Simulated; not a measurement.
# Cs2PdCl4, LDA with spin-orbit coupling: a self-consistent calculation at fixed positions

Program: an electronic-structure code (development build), plane waves with its own PAW datasets. The cell matches entry 1532216 of the Crystallography Open Database, at 0.973 times its volume per atom.

## Input

Lengths are in Å, energies in eV and positions fractional. Keys for the starting density, mixing and convergence are left out.

```yaml
crystal:
  lattice:
    - [7.3487946, 0.0, 0.0]
    - [0.0, 7.3487946, 0.0]
    - [0.0, 0.0, 4.63692113]
  atoms:
    - { symbol: Cs, position: [0.0, 0.5, 0.5] }
    - { symbol: Cs, position: [0.5, 0.0, 0.5] }
    - { symbol: Pd, position: [0.0, 0.0, 0.0], spin: 1, spin_axis: [0.0, 0.0, 1.0] }
    - { symbol: Cl, position: [0.221, 0.221, 0.0] }
    - { symbol: Cl, position: [0.779, 0.221, 0.0] }
    - { symbol: Cl, position: [0.779, 0.779, 0.0] }
    - { symbol: Cl, position: [0.221, 0.779, 0.0] }
kpoints:
  mp_grid: { grid: [3, 3, 4], shift: [0.5, 0.5, 0.5] }
magnetization:
  noncollinear: true
  spin_orbit: true
scf:
  occupations: { method: fermi_dirac }
hamiltonian:
  pseudopotentials: { kind: paw_fr }
  xc: lda
basis:
  ecutwfc: 420
```

## Result

- Free energy: -22050.6514 eV per cell, -3150.0931 eV per atom (its zero depends on the PAW datasets)
- Energy extrapolated to zero smearing: -22050.6512 eV per cell
- Valence electrons: 64
- k-points at the start of the run: 6
- Spin: spinor wavefunctions, with every site's spin moment under 0.01 μB

Electrons near each atom are the smooth valence density's integral over a sphere (radii in Å: Cs 1.40, Pd 1.40, Cl 1.28). The spheres may overlap, only waves up to 11 Å⁻¹ are summed, and the values aren't ionic charges.

| Atom | Electrons |
|---|---|
| Cs 1 | 6.67 |
| Cs 2 | 6.67 |
| Pd 3 | 17.45 |
| Cl 4 | 6.21 |
| Cl 5 | 6.21 |
| Cl 6 | 6.21 |
| Cl 7 | 6.21 |

Long-wave Fourier components of the smooth valence density, as its integral over the cell times exp(-iG·r), in electrons:

| h k l | d, Å | Re | Im |
|---|---|---|---|
| 0 1 0 | 7.349 | 21.2 | 0.00 |
| 1 0 0 | 7.349 | 21.2 | 0.00 |
| 1 1 0 | 5.196 | 4.00 | 0.00 |
| 1 -1 0 | 5.196 | 4.00 | 0.00 |
| 0 0 1 | 4.637 | 25.0 | 0.00 |
| 0 1 1 | 3.921 | 17.0 | 0.00 |
| 0 1 -1 | 3.921 | 17.0 | 0.00 |
| 1 0 1 | 3.921 | 17.0 | 0.00 |
| 1 0 -1 | 3.921 | 17.0 | 0.00 |
| 0 2 0 | 3.674 | 5.02 | 0.00 |
| 2 0 0 | 3.674 | 5.02 | 0.00 |
| 1 1 1 | 3.460 | 20.9 | 0.00 |
| 1 1 -1 | 3.460 | 20.9 | 0.00 |
| 1 -1 1 | 3.460 | 20.9 | 0.00 |

This state isn't known to be the ground state.
